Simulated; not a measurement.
# Ba2ReF6Ti, PBE +U: a self-consistent calculation at fixed positions

Program: an electronic-structure code (development build), plane waves with its own PAW datasets. The cell is a known structure type with other elements put in, at an estimated volume. It was generated, and needn't be a real material.

## Input

Lengths are in Å, energies in eV and positions fractional. Keys for the starting density, mixing and convergence are left out.

```yaml
crystal:
  lattice:
    - [0.0, 4.175161, 4.175161]
    - [4.175161, 0.0, 4.175161]
    - [4.175161, 4.175161, 0.0]
  symmetry: { detect: false, time_reversal: true }
  atoms:
    - { symbol: Ba, position: [0.25, 0.25, 0.25] }
    - { symbol: Ba, position: [0.75, 0.75, 0.75] }
    - { symbol: Re, position: [0.0, 0.0, 0.0], spin: 2.0 }
    - { symbol: F, position: [0.7575, 0.2425, 0.2425] }
    - { symbol: F, position: [0.2425, 0.7575, 0.2425] }
    - { symbol: F, position: [0.2425, 0.7575, 0.7575] }
    - { symbol: F, position: [0.7575, 0.2425, 0.7575] }
    - { symbol: F, position: [0.2425, 0.2425, 0.7575] }
    - { symbol: F, position: [0.7575, 0.7575, 0.2425] }
    - { symbol: Ti, position: [0.5, 0.5, 0.5], spin: 1.0 }
kpoints:
  mp_grid: { grid: [4, 4, 4], shift: [0.0, 0.0, 0.0] }
magnetization:
  spin_polarized: true
scf:
  occupations: { method: tetrahedron }
  lower_state_search: "off"
hamiltonian:
  pseudopotentials: { kind: paw }
  xc: pbe
  hubbard:
    projectors: atomic
    sites: [{ l: d, u_eff: 1.53, site: 2 }, { l: d, u_eff: 6.75, site: 9 }]
    double_counting: amf
basis:
  ecutwfc: 420
```

## Result

- Free energy: -30122.6675 eV per cell, -3012.2667 eV per atom (its zero depends on the PAW datasets)
- Valence electrons: 89
- k-points at the start of the run: 36
- Spin: collinear
- Total spin moment of the cell: about 0.9 μB

Electrons near each atom are the smooth valence density's integral over a sphere (radii in Å: Ba 1.40, Re 1.40, F 0.96, Ti 1.40). The spheres may overlap, only waves up to 11 Å⁻¹ are summed, and the values aren't ionic charges. The spin moments are the program's own, from other spheres that don't overlap.

| Atom | Electrons | Spin moment, μB |
|---|---|---|
| Ba 1 | 7.38 | 0.01 |
| Ba 2 | 7.38 | 0.01 |
| Re 3 | 14.36 | -0.03 |
| F 4 | 6.78 | 0.01 |
| F 5 | 6.78 | 0.01 |
| F 6 | 6.78 | 0.01 |
| F 7 | 6.78 | 0.01 |
| F 8 | 6.78 | 0.01 |
| F 9 | 6.78 | 0.01 |
| Ti 10 | 11.32 | 0.56 |

Long-wave Fourier components of the smooth valence density, as its integral over the cell times exp(-iG·r), in electrons:

| h k l | d, Å | Re | Im |
|---|---|---|---|
| 0 0 1 | 4.821 | 3.81 | 0.00 |
| 0 1 0 | 4.821 | 3.81 | 0.00 |
| 1 0 0 | 4.821 | 3.81 | 0.00 |
| 1 1 1 | 4.821 | 3.81 | 0.00 |
| 0 1 1 | 4.175 | 21.7 | 0.00 |
| 1 0 1 | 4.175 | 21.7 | 0.00 |
| 1 1 0 | 4.175 | 21.7 | 0.00 |
| 0 1 -1 | 2.952 | 11.6 | 0.00 |
| 1 0 -1 | 2.952 | 11.6 | 0.00 |
| 1 1 2 | 2.952 | 11.6 | 0.00 |
| 1 2 1 | 2.952 | 11.6 | 0.00 |
| 1 -1 0 | 2.952 | 11.6 | 0.00 |
| 2 1 1 | 2.952 | 11.6 | 0.00 |
| 0 1 2 | 2.518 | -0.20 | 0.00 |

This state isn't known to be the ground state.
